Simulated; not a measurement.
# K2Cr2O8, a composed functional: a self-consistent calculation at fixed positions

Program: an electronic-structure code (development build), plane waves with its own PAW datasets. The cell is a known structure type with other elements put in, at an estimated volume. It was generated, and needn't be a real material.

## Input

Lengths are in Å, energies in eV and positions fractional. Keys for the starting density, mixing and convergence are left out.

```yaml
crystal:
  lattice:
    - [-3.855915, 3.855915, 3.371932]
    - [3.855915, -3.855915, 3.371932]
    - [3.855915, 3.855915, -3.371932]
  atoms:
    - { symbol: K, position: [0.0, 0.0, 0.0] }
    - { symbol: K, position: [0.75, 0.25, 0.5] }
    - { symbol: Cr, position: [0.5, 0.5, 0.0] }
    - { symbol: Cr, position: [0.25, 0.75, 0.5] }
    - { symbol: O, position: [0.51, 0.34, 0.17] }
    - { symbol: O, position: [0.09, 0.42, 0.33] }
    - { symbol: O, position: [0.17, 0.34, 0.83] }
    - { symbol: O, position: [0.09, 0.76, 0.67] }
    - { symbol: O, position: [0.24, 0.91, 0.33] }
    - { symbol: O, position: [0.66, 0.49, 0.83] }
    - { symbol: O, position: [0.58, 0.91, 0.67] }
    - { symbol: O, position: [0.66, 0.83, 0.17] }
kpoints:
  mp_grid: { grid: [4, 4, 4], shift: [0.0, 0.0, 0.0] }
magnetization:
  spin_polarized: false
scf:
  occupations: { method: gaussian, width: 0.0423 }
  lower_state_search: "off"
hamiltonian:
  pseudopotentials: { kind: paw }
  xc: { exchange: r2scan, correlation: pbe }
basis:
  ecutwfc: 500
```

## Result

- Free energy: -14394.8193 eV per cell, -1199.5683 eV per atom (its zero depends on the PAW datasets)
- Energy extrapolated to zero smearing: -14394.8066 eV per cell
- Valence electrons: 94
- k-points at the start of the run: 13
- Spin: not polarised

Electrons near each atom are the smooth valence density's integral over a sphere (radii in Å: K 1.40, Cr 1.40, O 0.95). The spheres may overlap, only waves up to 11 Å⁻¹ are summed, and the values aren't ionic charges.

| Atom | Electrons |
|---|---|
| K 1 | 7.91 |
| K 2 | 7.91 |
| Cr 3 | 16.01 |
| Cr 4 | 16.01 |
| O 5 | 5.59 |
| O 6 | 5.59 |
| O 7 | 5.59 |
| O 8 | 5.59 |
| O 9 | 5.59 |
| O 10 | 5.59 |
| O 11 | 5.59 |
| O 12 | 5.59 |

Long-wave Fourier components of the smooth valence density, as its integral over the cell times exp(-iG·r), in electrons:

| h k l | d, Å | Re | Im |
|---|---|---|---|
| 1 0 -1 | 5.077 | -8.43 | 8.43 |
| 0 1 0 | 5.077 | -8.43 | 8.43 |
| 0 1 -1 | 5.077 | -8.43 | -8.43 |
| 1 0 0 | 5.077 | -8.43 | -8.43 |
| 1 -1 -1 | 3.856 | 42.4 | 0.00 |
| 1 -1 1 | 3.856 | 42.4 | 0.00 |
| 2 -1 -1 | 3.071 | -11.5 | -11.5 |
| 0 1 1 | 3.071 | -11.5 | -11.5 |
| 0 1 -2 | 3.071 | -11.5 | 11.5 |
| 1 0 1 | 3.071 | -11.5 | 11.5 |
| 1 0 -2 | 3.071 | -11.5 | -11.5 |
| 1 -2 0 | 3.071 | -11.5 | 11.5 |
| 1 -2 1 | 3.071 | -11.5 | -11.5 |
| 2 -1 0 | 3.071 | -11.5 | 11.5 |

This state isn't known to be the ground state.
